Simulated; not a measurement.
# Y2Li2F8N8Zn4Ge4, a composed functional: a self-consistent calculation at fixed positions

Program: an electronic-structure code (development build), plane waves with its own PAW datasets. The cell is a stack of two films. It was generated, and needn't be a real material.

## Input

Lengths are in Å, energies in eV and positions fractional. Keys for the starting density, mixing and convergence are left out.

```yaml
crystal:
  lattice:
    - [5.01276, 0.030836, 0.036222]
    - [0.031603, 5.44887, 0.061635]
    - [0.086806, 0.144126, 12.726054]
  atoms:
    - { symbol: "Y", position: [0.014186, 0.567558, 0.318374] }
    - { symbol: "Y", position: [0.537125, 0.585673, 0.109652] }
    - { symbol: Li, position: [0.543617, 0.04983, 0.314658] }
    - { symbol: Li, position: [0.01626, 0.085477, 0.101376] }
    - { symbol: F, position: [0.670328, 0.320641, 0.263378] }
    - { symbol: F, position: [0.260131, 0.929502, 0.040082] }
    - { symbol: F, position: [0.389105, 0.775112, 0.243925] }
    - { symbol: F, position: [0.762357, 0.233457, 0.046379] }
    - { symbol: F, position: [0.88051, 0.806604, 0.168502] }
    - { symbol: F, position: [0.266363, 0.23063, 0.38145] }
    - { symbol: F, position: [0.189364, 0.35043, 0.171629] }
    - { symbol: F, position: [0.750668, 0.949208, 0.383414] }
    - { symbol: "N", position: [0.878058, 0.849982, 0.901876] }
    - { symbol: "N", position: [0.428774, 0.746397, 0.774156] }
    - { symbol: "N", position: [0.394981, 0.199785, 0.641704] }
    - { symbol: "N", position: [0.909892, 0.321047, 0.523735] }
    - { symbol: Zn, position: [0.538964, 0.871333, 0.631269] }
    - { symbol: Zn, position: [0.0337, 0.651524, 0.521416] }
    - { symbol: Zn, position: [0.078928, 0.205989, 0.898587] }
    - { symbol: Zn, position: [0.51948, 0.342235, 0.782037] }
    - { symbol: Ge, position: [0.567243, 0.872774, 0.90106] }
    - { symbol: Ge, position: [0.062629, 0.669876, 0.774926] }
    - { symbol: Ge, position: [0.017468, 0.158256, 0.65836] }
    - { symbol: Ge, position: [0.534156, 0.330806, 0.489766] }
    - { symbol: "N", position: [0.919314, 0.860477, 0.65139] }
    - { symbol: "N", position: [0.456844, 0.67211, 0.492367] }
    - { symbol: "N", position: [0.4486, 0.177786, 0.925715] }
    - { symbol: "N", position: [0.918781, 0.384187, 0.765907] }
kpoints:
  mp_grid: { grid: [4, 4, 2], shift: [0.0, 0.0, 0.5] }
magnetization:
  spin_polarized: false
scf:
  occupations: { method: gaussian, width: 0.0252 }
  lower_state_search: "off"
hamiltonian:
  pseudopotentials: { kind: paw }
  xc: { exchange: r2scan, correlation: pbe }
basis:
  ecutwfc: 500
```

## Result

- Free energy: -48207.3907 eV per cell, -1721.6925 eV per atom (its zero depends on the PAW datasets)
- Energy extrapolated to zero smearing: -48207.3907 eV per cell
- Valence electrons: 228
- k-points at the start of the run: 16
- Spin: not polarised

Electrons near each atom are the smooth valence density's integral over a sphere (radii in Å: Y 1.40, Li 1.40, F 0.96, N 1.02, Zn 1.40, Ge 1.40). The spheres may overlap, only waves up to 11 Å⁻¹ are summed, and the values aren't ionic charges.

| Atom | Electrons |
|---|---|
| Y 1 | 8.61 |
| Y 2 | 8.70 |
| Li 3 | 6.29 |
| Li 4 | 5.34 |
| F 5 | 6.77 |
| F 6 | 6.77 |
| F 7 | 6.79 |
| F 8 | 6.77 |
| F 9 | 6.78 |
| F 10 | 6.76 |
| F 11 | 6.76 |
| F 12 | 6.80 |
| N 13 | 5.17 |
| N 14 | 4.98 |
| N 15 | 4.93 |
| N 16 | 4.90 |
| Zn 17 | 11.98 |
| Zn 18 | 11.62 |
| Zn 19 | 11.55 |
| Zn 20 | 11.63 |
| Ge 21 | 14.70 |
| Ge 22 | 13.92 |
| Ge 23 | 14.18 |
| Ge 24 | 13.29 |
| N 25 | 5.18 |
| N 26 | 4.75 |
| N 27 | 4.98 |
| N 28 | 5.16 |

Long-wave Fourier components of the smooth valence density, as its integral over the cell times exp(-iG·r), in electrons:

| h k l | d, Å | Re | Im |
|---|---|---|---|
| 0 0 1 | 12.723 | -7.38 | 24.3 |
| 0 0 2 | 6.361 | -8.47 | 0.57 |
| 0 1 0 | 5.447 | 3.45 | -5.26 |
| 0 1 1 | 5.049 | 15.7 | 15.4 |
| 1 0 0 | 5.012 | -3.45 | 2.31 |
| 0 1 -1 | 4.968 | 13.7 | -8.36 |
| 1 0 1 | 4.686 | 0.07 | 4.35 |
| 1 0 -1 | 4.641 | -5.40 | -7.53 |
| 0 0 3 | 4.241 | -13.0 | 4.57 |
| 0 1 2 | 4.184 | 15.8 | -8.70 |
| 0 1 -2 | 4.092 | 5.37 | -7.69 |
| 1 0 2 | 3.964 | -9.30 | -3.45 |
| 1 0 -2 | 3.911 | -7.68 | 11.7 |
| 1 1 0 | 3.710 | -8.60 | 6.48 |

This state isn't known to be the ground state.
